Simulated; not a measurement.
# NBiCa3, r2SCAN: a self-consistent calculation at fixed positions

Program: an electronic-structure code (development build), plane waves with its own PAW datasets. The cell is strained, with displaced atoms. It was generated, and needn't be a real material.

## Input

Lengths are in Å, energies in eV and positions fractional. Keys for the starting density, mixing and convergence are left out.

```yaml
crystal:
  lattice:
    - [4.856132, 0.071104, 0.110025]
    - [0.071104, 4.910331, -0.053307]
    - [0.110025, -0.053307, 5.076756]
  atoms:
    - { symbol: "N", position: [0.544133, 0.528054, 0.473002] }
    - { symbol: Bi, position: [0.946843, 0.991265, 0.040565] }
    - { symbol: Ca, position: [0.051372, 0.515155, 0.500376] }
    - { symbol: Ca, position: [0.425605, 0.01826, 0.490768] }
    - { symbol: Ca, position: [0.501308, 0.494326, 0.964103] }
kpoints:
  mp_grid: { grid: [4, 4, 4], shift: [0.0, 0.5, 0.5] }
magnetization:
  spin_polarized: false
scf:
  occupations: { method: fermi_dirac, width: 0.032 }
  lower_state_search: "off"
hamiltonian:
  pseudopotentials: { kind: paw }
  xc: r2scan
basis:
  ecutwfc: 500
```

## Result

- Free energy: -18265.7544 eV per cell, -3653.1509 eV per atom (its zero depends on the PAW datasets)
- Energy extrapolated to zero smearing: -18265.7544 eV per cell
- Valence electrons: 50
- k-points at the start of the run: 32
- Spin: not polarised

Electrons near each atom are the smooth valence density's integral over a sphere (radii in Å: N 1.02, Bi 1.40, Ca 1.40). The spheres may overlap, only waves up to 11 Å⁻¹ are summed, and the values aren't ionic charges.

| Atom | Electrons |
|---|---|
| N 1 | 4.72 |
| Bi 2 | 13.01 |
| Ca 3 | 8.54 |
| Ca 4 | 8.50 |
| Ca 5 | 8.46 |

Long-wave Fourier components of the smooth valence density, as the integral over the cell of the density times exp(-iG·r), in electrons:

| h k l | d, Å | Re | Im |
|---|---|---|---|
| 0 0 1 | 5.072 | -1.07 | -2.49 |
| 0 1 0 | 4.908 | -0.59 | 1.05 |
| 1 0 0 | 4.851 | -0.66 | -0.69 |
| 1 0 1 | 3.587 | 6.80 | 4.18 |
| 0 1 -1 | 3.567 | 6.71 | 3.19 |
| 1 1 0 | 3.503 | 6.91 | 2.28 |
| 0 1 1 | 3.488 | 7.04 | -3.75 |
| 1 0 -1 | 3.430 | 4.98 | 9.18 |
| 1 -1 0 | 3.400 | 7.62 | -0.18 |
| 1 1 1 | 2.905 | 19.5 | 3.31 |
| 1 -1 1 | 2.887 | 19.1 | 2.94 |
| 1 1 -1 | 2.860 | 18.5 | 4.77 |
| 1 -1 -1 | 2.765 | 17.7 | 4.55 |
| 0 0 2 | 2.536 | 22.3 | 0.49 |

This state isn't known to be the ground state.
